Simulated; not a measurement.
# Au4In6Rb, PBE: a self-consistent calculation at fixed positions

Program: an electronic-structure code (development build), plane waves with its own PAW datasets. The cell is a crystal's, with a point defect. It was generated, and needn't be a real material.

## Input

Lengths are in Å, energies in eV and positions fractional. Keys for the starting density, mixing and convergence are left out.

```yaml
crystal:
  lattice:
    - [8.191932, 0.014181, -0.036682]
    - [-4.083685, 7.113505, 0.117722]
    - [-0.020368, 0.063717, 4.575221]
  atoms:
    - { symbol: Au, position: [0.3453, 0.685771, 0.986492] }
    - { symbol: In, position: [0.769245, 0.179057, 0.538268] }
    - { symbol: Au, position: [0.435066, 0.214118, 0.481053] }
    - { symbol: Au, position: [0.797513, 0.587154, 0.510488] }
    - { symbol: In, position: [0.20782, 0.809044, 0.51658] }
    - { symbol: In, position: [0.595633, 0.811619, 0.430293] }
    - { symbol: In, position: [0.199802, 0.394995, 0.482325] }
    - { symbol: In, position: [0.532159, 0.476705, 0.004773] }
    - { symbol: Au, position: [0.971341, 0.470327, 0.937878] }
    - { symbol: In, position: [0.542984, 0.063116, 0.022828] }
    - { symbol: Rb, position: [0.983645, 0.967214, 0.97146] }
kpoints:
  mp_grid: { grid: [3, 3, 4], shift: [0.5, 0.5, 0.5] }
magnetization:
  spin_polarized: false
scf:
  occupations: { method: fermi_dirac }
  lower_state_search: "off"
hamiltonian:
  pseudopotentials: { kind: paw }
  xc: pbe
basis:
  ecutwfc: 420
```

## Result

- Free energy: -89452.8206 eV per cell, -8132.0746 eV per atom (its zero depends on the PAW datasets)
- Energy extrapolated to zero smearing: -89452.7488 eV per cell
- Valence electrons: 163
- k-points at the start of the run: 18
- Spin: not polarised

Electrons near each atom are the smooth valence density's integral over a sphere (radii in Å: Au 1.40, In 1.40, Rb 1.40). The spheres may overlap, only waves up to 11 Å⁻¹ are summed, and the values aren't ionic charges.

| Atom | Electrons |
|---|---|
| Au 1 | 17.98 |
| In 2 | 11.59 |
| Au 3 | 17.84 |
| Au 4 | 17.77 |
| In 5 | 11.43 |
| In 6 | 11.55 |
| In 7 | 11.38 |
| In 8 | 11.41 |
| Au 9 | 17.78 |
| In 10 | 11.58 |
| Rb 11 | 7.49 |

Long-wave Fourier components of the smooth valence density, as its integral over the cell times exp(-iG·r), in electrons:

| h k l | d, Å | Re | Im |
|---|---|---|---|
| 0 1 0 | 7.119 | -23.7 | 4.20 |
| 1 0 0 | 7.111 | -19.9 | 0.57 |
| 1 -1 0 | 7.089 | -25.0 | -3.82 |
| 0 0 1 | 4.574 | -13.8 | 3.75 |
| 1 1 0 | 4.113 | -8.86 | 3.20 |
| 1 -2 0 | 4.100 | 6.93 | 3.73 |
| 2 -1 0 | 4.096 | 2.76 | 3.74 |
| 0 1 1 | 3.898 | -6.98 | 4.24 |
| 1 -1 -1 | 3.882 | -13.9 | 26.4 |
| 1 0 1 | 3.858 | 0.58 | 3.80 |
| 1 0 -1 | 3.836 | 3.08 | -20.6 |
| 1 -1 1 | 3.806 | -9.56 | 10.6 |
| 0 1 -1 | 3.800 | -9.05 | 16.6 |
| 0 2 0 | 3.559 | 0.35 | -10.7 |

This state isn't known to be the ground state.
